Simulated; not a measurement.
# Ba6V4O16, PBE +U: a self-consistent calculation at fixed positions

Program: an electronic-structure code (development build), plane waves with its own PAW datasets. The cell is disordered. It was generated, and needn't be a real material.

## Input

Lengths are in Å, energies in eV and positions fractional. Keys for the starting density, mixing and convergence are left out.

```yaml
crystal:
  lattice:
    - [7.478264, 0.737608, -0.822879]
    - [0.402536, 7.293197, 1.152695]
    - [0.270152, -0.035353, 8.405992]
  atoms:
    - { symbol: Ba, position: [0.31352, 0.265092, 0.718376], spin: 0.0 }
    - { symbol: Ba, position: [0.665884, 0.396778, 0.306964], spin: 0.0 }
    - { symbol: Ba, position: [0.58333, 0.64077, 0.807219], spin: 0.0 }
    - { symbol: Ba, position: [0.257893, 0.745131, 0.084522], spin: 0.0 }
    - { symbol: Ba, position: [0.620213, 0.033005, 0.069647], spin: 0.0 }
    - { symbol: Ba, position: [0.999788, 0.387611, 0.016277], spin: 0.0 }
    - { symbol: V, position: [0.323193, 0.730864, 0.470454], spin: 2.0 }
    - { symbol: V, position: [0.979014, 0.747852, 0.733835], spin: 2.0 }
    - { symbol: V, position: [0.562961, 0.999085, 0.527342], spin: 2.0 }
    - { symbol: V, position: [0.08488, 0.477239, 0.381235], spin: 2.0 }
    - { symbol: O, position: [0.654845, 0.690692, 0.489177], spin: 0.0 }
    - { symbol: O, position: [0.545842, 0.759719, 0.291821], spin: 0.0 }
    - { symbol: O, position: [0.946243, 0.124539, 0.256929], spin: 0.0 }
    - { symbol: O, position: [0.425905, 0.385513, 0.99276], spin: 0.0 }
    - { symbol: O, position: [0.377397, 0.996653, 0.295282], spin: 0.0 }
    - { symbol: O, position: [0.818061, 0.033477, 0.403652], spin: 0.0 }
    - { symbol: O, position: [0.916991, 0.251574, 0.712541], spin: 0.0 }
    - { symbol: O, position: [0.262645, 0.908593, 0.669736], spin: 0.0 }
    - { symbol: O, position: [0.260418, 0.107617, 0.01872], spin: 0.0 }
    - { symbol: O, position: [0.182103, 0.110762, 0.364133], spin: 0.0 }
    - { symbol: O, position: [0.742924, 0.263942, 0.840707], spin: 0.0 }
    - { symbol: O, position: [0.758887, 0.441301, 0.611385], spin: 0.0 }
    - { symbol: O, position: [0.807601, 0.690667, 0.16077], spin: 0.0 }
    - { symbol: O, position: [0.986372, 0.468205, 0.638291], spin: 0.0 }
    - { symbol: O, position: [0.329863, 0.226928, 0.186835], spin: 0.0 }
    - { symbol: O, position: [0.887029, 0.698467, 0.472992], spin: 0.0 }
kpoints:
  mp_grid: { grid: [3, 3, 2], shift: [0.0, 0.0, 0.0] }
magnetization:
  spin_polarized: true
scf:
  occupations: { method: fermi_dirac, width: 0.0106 }
  lower_state_search: full
hamiltonian:
  pseudopotentials: { kind: paw }
  xc: pbe
  hubbard: { projectors: atomic, sites: [{ species: V, l: d, u_eff: 2.82 }] }
basis:
  ecutwfc: 420
```

## Result

- Free energy: -56384.9259 eV per cell, -2168.6510 eV per atom (its zero depends on the PAW datasets)
- Energy extrapolated to zero smearing: -56384.9244 eV per cell
- Valence electrons: 208
- k-points at the start of the run: 10
- Spin: collinear

Electrons near each atom are the smooth valence density's integral over a sphere (radii in Å: Ba 1.40, V 1.40, O 0.95). The spheres may overlap, only waves up to 11 Å⁻¹ are summed, and the values aren't ionic charges. The spin moments are the program's own, from other spheres that don't overlap.

| Atom | Electrons | Spin moment, μB |
|---|---|---|
| Ba 1 | 7.40 | 0.03 |
| Ba 2 | 7.41 | 0.01 |
| Ba 3 | 7.43 | 0.03 |
| Ba 4 | 7.40 | 0.02 |
| Ba 5 | 7.42 | 0.00 |
| Ba 6 | 7.43 | 0.05 |
| V 7 | 11.76 | -2.43 |
| V 8 | 11.70 | 2.72 |
| V 9 | 11.72 | 2.54 |
| V 10 | 11.75 | 2.63 |
| O 11 | 5.42 | -0.17 |
| O 12 | 5.48 | 0.01 |
| O 13 | 5.37 | -0.03 |
| O 14 | 5.48 | -0.03 |
| O 15 | 5.45 | 0.00 |
| O 16 | 5.40 | -0.06 |
| O 17 | 5.35 | 0.06 |
| O 18 | 5.45 | -0.05 |
| O 19 | 5.50 | -0.29 |
| O 20 | 5.30 | -0.37 |
| O 21 | 5.45 | -0.09 |
| O 22 | 5.41 | 0.30 |
| O 23 | 5.42 | -0.17 |
| O 24 | 5.48 | 0.07 |
| O 25 | 5.34 | -0.38 |
| O 26 | 5.36 | -0.63 |

Long-wave Fourier components of the smooth valence density, as its integral over the cell times exp(-iG·r), in electrons:

| h k l | d, Å | Re | Im |
|---|---|---|---|
| 0 0 1 | 8.269 | -27.8 | -9.82 |
| 1 0 0 | 7.455 | -0.89 | -0.36 |
| 0 1 0 | 7.228 | -3.65 | 4.96 |
| 0 1 1 | 5.952 | -3.11 | -33.3 |
| 1 0 -1 | 5.834 | 3.74 | -15.9 |
| 1 1 0 | 5.619 | -24.4 | -17.2 |
| 1 0 1 | 5.281 | -11.7 | 2.89 |
| 0 1 -1 | 5.044 | 0.02 | -10.6 |
| 1 -1 0 | 4.845 | -20.0 | -3.92 |
| 1 1 1 | 4.768 | 3.28 | 15.7 |
| 1 -1 -1 | 4.544 | 2.39 | -4.31 |
| 1 1 -1 | 4.536 | 11.9 | -0.11 |
| 0 0 2 | 4.135 | 0.19 | 0.16 |
| 1 -1 1 | 3.892 | 30.6 | -13.7 |

This state isn't known to be the ground state.
